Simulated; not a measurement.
# SnLiZnPd, revPBE: a self-consistent calculation at fixed positions

Program: an electronic-structure code (development build), plane waves with its own PAW datasets. The cell is a known structure type with other elements put in, then strained and with its atoms displaced. It was generated, and needn't be a real material.

## Input

Lengths are in Å, energies in eV and positions fractional. Keys for the starting density, mixing and convergence are left out.

```yaml
crystal:
  lattice:
    - [-0.024577, 3.256509, 3.256568]
    - [3.283425, -0.01951, 3.251501]
    - [3.291108, 3.259125, -0.027193]
  atoms:
    - { symbol: Sn, position: [0.055854, 0.984381, 0.002652] }
    - { symbol: Li, position: [0.699715, 0.763975, 0.818455] }
    - { symbol: Zn, position: [0.456088, 0.521213, 0.429696] }
    - { symbol: Pd, position: [0.237892, 0.188181, 0.338586] }
kpoints:
  mp_grid: { grid: [5, 5, 5], shift: [0.5, 0.0, 0.5] }
magnetization:
  spin_polarized: false
scf:
  occupations: { method: fermi_dirac }
  lower_state_search: "off"
hamiltonian:
  pseudopotentials: { kind: paw }
  xc: revpbe
basis:
  ecutwfc: 420
```

## Result

- Free energy: -16537.6533 eV per cell, -4134.4133 eV per atom (its zero depends on the PAW datasets)
- Energy extrapolated to zero smearing: -16537.6317 eV per cell
- Valence electrons: 47
- k-points at the start of the run: 63
- Spin: not polarised

Electrons near each atom are the smooth valence density's integral over a sphere (radii in Å: Sn 1.40, Li 1.40, Zn 1.40, Pd 1.40). The spheres may overlap, only waves up to 11 Å⁻¹ are summed, and the values aren't ionic charges.

| Atom | Electrons |
|---|---|
| Sn 1 | 12.35 |
| Li 2 | 2.87 |
| Zn 3 | 11.24 |
| Pd 4 | 17.38 |

Long-wave Fourier components of the smooth valence density, as its integral over the cell times exp(-iG·r), in electrons:

| h k l | d, Å | Re | Im |
|---|---|---|---|
| 0 0 1 | 3.800 | -5.14 | -13.9 |
| 1 0 0 | 3.795 | 0.41 | -17.5 |
| 0 1 0 | 3.788 | 5.69 | -8.29 |
| 1 1 1 | 3.758 | 2.30 | 3.71 |
| 0 1 1 | 3.299 | 3.17 | 6.52 |
| 1 0 1 | 3.268 | 1.83 | 8.65 |
| 1 1 0 | 3.268 | 4.18 | -6.97 |
| 1 0 -1 | 2.333 | 21.5 | 3.17 |
| 1 -1 0 | 2.328 | 22.3 | -2.03 |
| 0 1 -1 | 2.318 | 18.9 | 4.65 |
| 1 1 2 | 2.316 | 18.0 | -2.02 |
| 1 2 1 | 2.310 | 22.6 | 4.18 |
| 2 1 1 | 2.303 | 20.1 | 1.83 |
| 1 -1 -1 | 1.993 | -2.35 | 4.12 |

This state isn't known to be the ground state.
